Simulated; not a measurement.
# O3PbTi, r2SCANh: a self-consistent calculation at fixed positions

Program: an electronic-structure code (development build), plane waves with its own PAW datasets. The cell is strained, with displaced atoms. It was generated, and needn't be a real material.

## Input

Lengths are in Å, energies in eV and positions fractional. Keys for the starting density, mixing and convergence are left out.

```yaml
crystal:
  lattice:
    - [3.83302821, -0.00095105, 0.01112636]
    - [-0.00095105, 3.90855194, 0.00691947]
    - [0.01178444, 0.00732873, 4.15069987]
  atoms:
    - { symbol: O, position: [0.49149359, 0.99023304, 0.62539959], spin: 0.0 }
    - { symbol: O, position: [0.98805969, 0.51805001, 0.6156024], spin: 0.0 }
    - { symbol: O, position: [0.48676678, 0.50120563, 0.11941656], spin: 0.0 }
    - { symbol: Pb, position: [0.99369039, 0.99990743, 0.01790013], spin: 0.0 }
    - { symbol: Ti, position: [0.50425334, 0.49339427, 0.53035824], spin: 1.0 }
kpoints:
  mp_grid: { grid: [3, 3, 3], shift: [0, 0, 0] }
magnetization:
  spin_polarized: true
scf:
  occupations: { method: gaussian, width: 0.0524 }
hamiltonian:
  pseudopotentials: { kind: paw }
  xc: r2scanh
basis:
  ecutwfc: 500
```

## Result

The hybrid ran on the mesh above. Its free energy and density were then corrected to a 5×5×4 mesh, by adding the change that an r2SCAN run showed between the two meshes.

- Free energy: -16133.5909 eV per cell, -3226.7182 eV per atom (its zero depends on the PAW datasets)
- Valence electrons: 44
- k-points at the start of the run: 14
- Spin: collinear, with every site's spin moment under 0.01 μB

Electrons near each atom are the smooth valence density's integral over a sphere (radii in Å: O 0.95, Pb 1.40, Ti 1.40). The spheres may overlap, only waves up to 11 Å⁻¹ are summed, and the values aren't ionic charges.

| Atom | Electrons |
|---|---|
| O 1 | 5.75 |
| O 2 | 5.78 |
| O 3 | 5.79 |
| Pb 4 | 11.81 |
| Ti 5 | 12.23 |

Long-wave Fourier components of the smooth valence density, as the integral over the cell of the density times exp(-iG·r), in electrons:

| h k l | d, Å | Re | Im |
|---|---|---|---|
| 0 0 1 | 4.151 | -2.85 | 4.15 |
| 0 1 0 | 3.909 | -4.29 | 0.59 |
| 1 0 0 | 3.833 | -4.31 | 0.29 |
| 0 1 1 | 2.850 | 10.3 | 0.83 |
| 0 1 -1 | 2.841 | 11.1 | -1.36 |
| 1 0 1 | 2.824 | 9.97 | 0.43 |
| 1 0 -1 | 2.808 | 10.5 | -0.92 |
| 1 -1 0 | 2.737 | 9.14 | -0.57 |
| 1 1 0 | 2.736 | 9.11 | 0.35 |
| 1 1 1 | 2.291 | 8.13 | -6.51 |
| 1 -1 1 | 2.287 | 8.44 | -5.67 |
| 1 -1 -1 | 2.283 | 6.90 | 8.30 |
| 1 1 -1 | 2.277 | 7.25 | 7.50 |
| 0 0 2 | 2.075 | 9.63 | -12.6 |

This state isn't known to be the ground state. A hybrid can settle in a wrong state on a partly filled d or f shell, so these values are doubtful.
